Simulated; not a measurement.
# P2B2Ba, BLYP: a self-consistent calculation at fixed positions

Program: an electronic-structure code (development build), plane waves with its own PAW datasets. The cell is a known structure type with other elements put in, then strained and with its atoms displaced. It was generated, and needn't be a real material.

## Input

Lengths are in Å, energies in eV and positions fractional. Keys for the starting density, mixing and convergence are left out.

```yaml
crystal:
  lattice:
    - [0.017337, 3.990291, 0.006197]
    - [4.012263, 0.017337, 0.01448]
    - [1.993812, 1.994832, -5.726031]
  atoms:
    - { symbol: P, position: [0.74168, 0.275918, 0.514846] }
    - { symbol: P, position: [0.238173, 0.75632, 0.519496] }
    - { symbol: B, position: [0.375951, 0.352759, 0.253234] }
    - { symbol: B, position: [0.617919, 0.610082, 0.754965] }
    - { symbol: Ba, position: [0.991223, 0.989362, 0.022178] }
kpoints:
  mp_grid: { grid: [5, 5, 3], shift: [0.0, 0.0, 0.5] }
magnetization:
  spin_polarized: false
scf:
  occupations: { method: gaussian, width: 0.0225 }
  lower_state_search: "off"
hamiltonian:
  pseudopotentials: { kind: paw }
  xc: blyp
basis:
  ecutwfc: 420
```

## Result

- Free energy: -7796.7477 eV per cell, -1559.3495 eV per atom (its zero depends on the PAW datasets)
- Energy extrapolated to zero smearing: -7796.7474 eV per cell
- Valence electrons: 26
- k-points at the start of the run: 38
- Spin: not polarised

Electrons near each atom are the smooth valence density's integral over a sphere (radii in Å: P 1.39, B 1.15, Ba 1.40). The spheres may overlap, only waves up to 11 Å⁻¹ are summed, and the values aren't ionic charges.

| Atom | Electrons |
|---|---|
| P 1 | 4.35 |
| P 2 | 4.34 |
| B 3 | 2.34 |
| B 4 | 2.40 |
| Ba 5 | 7.41 |

Long-wave Fourier components of the smooth valence density, as its integral over the cell times exp(-iG·r), in electrons:

| h k l | d, Å | Re | Im |
|---|---|---|---|
| 0 0 1 | 5.736 | -0.38 | -0.18 |
| 0 1 0 | 3.796 | 1.98 | 0.08 |
| 0 1 1 | 3.779 | 2.37 | -0.63 |
| 1 0 0 | 3.772 | 2.19 | 0.22 |
| 1 0 1 | 3.765 | 2.25 | -0.40 |
| 0 0 2 | 2.868 | 3.51 | -1.38 |
| 1 1 1 | 2.841 | 2.39 | 0.69 |
| 1 -1 0 | 2.817 | 2.35 | -0.79 |
| 0 1 -1 | 2.778 | 4.69 | 0.82 |
| 1 0 -1 | 2.765 | 4.28 | 0.62 |
| 0 1 2 | 2.758 | 4.21 | -0.50 |
| 1 0 2 | 2.757 | 4.33 | -0.69 |
| 1 1 0 | 2.554 | 4.80 | 0.20 |
| 1 1 2 | 2.539 | 4.67 | -0.92 |

This state isn't known to be the ground state.
